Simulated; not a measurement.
# BaMg2Li2Si2, LDA: a self-consistent calculation at fixed positions

Program: an electronic-structure code (development build), plane waves with its own PAW datasets. The cell is strained, with displaced atoms. It was generated, and needn't be a real material.

## Input

Lengths are in Å, energies in eV and positions fractional. Keys for the starting density, mixing and convergence are left out.

```yaml
crystal:
  lattice:
    - [2.182016, 3.941604, -0.026331]
    - [-2.209832, 3.957663, -0.015647]
    - [-2.220826, 1.278598, 8.65868]
  atoms:
    - { symbol: Ba, position: [0.995056, 0.995979, 0.99985] }
    - { symbol: Mg, position: [0.882928, 0.26334, 0.595655] }
    - { symbol: Mg, position: [0.120772, 0.736692, 0.412614] }
    - { symbol: Li, position: [0.421195, 0.134242, 0.29598] }
    - { symbol: Li, position: [0.573289, 0.862404, 0.706812] }
    - { symbol: Si, position: [0.76705, 0.470387, 0.277748] }
    - { symbol: Si, position: [0.250337, 0.506103, 0.728571] }
kpoints:
  mp_grid: { grid: [5, 5, 2], shift: [0.0, 0.0, 0.0] }
magnetization:
  spin_polarized: false
scf:
  occupations: { method: fermi_dirac }
  lower_state_search: "off"
hamiltonian:
  pseudopotentials: { kind: paw }
  xc: lda
basis:
  ecutwfc: 420
```

## Result

- Free energy: -11205.7319 eV per cell, -1600.8188 eV per atom (its zero depends on the PAW datasets)
- Energy extrapolated to zero smearing: -11205.7047 eV per cell
- Valence electrons: 44
- k-points at the start of the run: 26
- Spin: not polarised

Electrons near each atom are the smooth valence density's integral over a sphere (radii in Å: Ba 1.40, Mg 1.40, Li 1.40, Si 1.40). The spheres may overlap, only waves up to 11 Å⁻¹ are summed, and the values aren't ionic charges.

| Atom | Electrons |
|---|---|
| Ba 1 | 7.36 |
| Mg 2 | 9.03 |
| Mg 3 | 9.03 |
| Li 4 | 2.89 |
| Li 5 | 2.89 |
| Si 6 | 3.23 |
| Si 7 | 3.24 |

Long-wave Fourier components of the smooth valence density, as its integral over the cell times exp(-iG·r), in electrons:

| h k l | d, Å | Re | Im |
|---|---|---|---|
| 0 0 1 | 8.660 | -9.89 | 0.45 |
| 0 0 2 | 4.330 | 3.96 | -0.09 |
| 1 1 0 | 3.911 | 11.1 | 0.07 |
| 0 1 1 | 3.808 | 10.8 | -0.12 |
| 1 0 0 | 3.781 | 12.8 | -0.07 |
| 1 1 1 | 3.768 | 2.21 | 0.38 |
| 0 1 0 | 3.692 | 2.53 | -0.13 |
| 1 0 -1 | 3.680 | 0.14 | 0.30 |
| 1 1 -1 | 3.391 | -7.28 | 0.14 |
| 0 1 2 | 3.311 | -7.66 | 0.95 |
| 1 0 1 | 3.284 | -8.52 | 0.45 |
| 1 1 2 | 3.128 | -0.18 | 0.65 |
| 1 0 -2 | 3.095 | 1.55 | -0.02 |
| 0 1 -1 | 3.095 | -0.47 | 0.02 |

This state isn't known to be the ground state.
